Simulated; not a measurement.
# ZrCs2Cl6, a composed functional: a self-consistent calculation at fixed positions

Program: an electronic-structure code (development build), plane waves with its own PAW datasets. The cell is disordered. It was generated, and needn't be a real material.

## Input

Lengths are in Å, energies in eV and positions fractional. Keys for the starting density, mixing and convergence are left out.

```yaml
crystal:
  lattice:
    - [6.39623, 0.202225, -0.139607]
    - [-1.879593, 6.363805, -0.802986]
    - [-0.555268, -1.157962, 7.453373]
  atoms:
    - { symbol: Zr, position: [0.321287, 0.08506, 0.686069] }
    - { symbol: Cs, position: [0.014012, 0.344723, 0.065889] }
    - { symbol: Cs, position: [0.587432, 0.704433, 0.90254] }
    - { symbol: Cl, position: [0.688818, 0.283247, 0.500068] }
    - { symbol: Cl, position: [0.478857, 0.171866, 0.151356] }
    - { symbol: Cl, position: [0.046168, 0.552271, 0.683643] }
    - { symbol: Cl, position: [0.34189, 0.656278, 0.467125] }
    - { symbol: Cl, position: [0.944303, 0.05549, 0.396386] }
    - { symbol: Cl, position: [0.673079, 0.569492, 0.332763] }
kpoints:
  mp_grid: { grid: [3, 3, 3], shift: [0.5, 0.5, 0.5] }
magnetization:
  spin_polarized: false
scf:
  occupations: { method: fermi_dirac, width: 0.0363 }
  lower_state_search: "off"
hamiltonian:
  pseudopotentials: { kind: paw }
  xc: { exchange: r2scan, correlation: pbe }
basis:
  ecutwfc: 500
```

## Result

- Free energy: -22071.2904 eV per cell, -2452.3656 eV per atom (its zero depends on the PAW datasets)
- Energy extrapolated to zero smearing: -22071.2860 eV per cell
- Valence electrons: 72
- k-points at the start of the run: 14
- Spin: not polarised

Electrons near each atom are the smooth valence density's integral over a sphere (radii in Å: Zr 1.40, Cs 1.40, Cl 1.28). The spheres may overlap, only waves up to 11 Å⁻¹ are summed, and the values aren't ionic charges.

| Atom | Electrons |
|---|---|
| Zr 1 | 9.49 |
| Cs 2 | 6.69 |
| Cs 3 | 6.69 |
| Cl 4 | 6.14 |
| Cl 5 | 6.17 |
| Cl 6 | 6.21 |
| Cl 7 | 6.15 |
| Cl 8 | 6.16 |
| Cl 9 | 6.20 |

Long-wave Fourier components of the smooth valence density, as the integral over the cell of the density times exp(-iG·r), in electrons:

| h k l | d, Å | Re | Im |
|---|---|---|---|
| 0 0 1 | 7.228 | -11.2 | 0.36 |
| 0 1 0 | 6.219 | -4.69 | -7.57 |
| 1 0 0 | 6.110 | -6.01 | -0.36 |
| 0 1 -1 | 5.537 | 3.93 | -2.59 |
| 1 -1 0 | 5.145 | -3.51 | -3.01 |
| 1 0 -1 | 5.116 | -11.2 | 0.26 |
| 1 -1 1 | 4.375 | 6.13 | -0.83 |
| 1 0 1 | 4.317 | 9.09 | 1.25 |
| 0 1 1 | 4.175 | -4.91 | 1.00 |
| 1 -1 -1 | 4.030 | -1.13 | 8.92 |
| 1 1 -1 | 3.876 | -15.4 | 7.62 |
| 1 1 0 | 3.849 | -2.66 | -9.11 |
| 0 0 2 | 3.614 | 2.42 | -2.02 |
| 0 1 -2 | 3.589 | 9.43 | 2.39 |

This state isn't known to be the ground state.
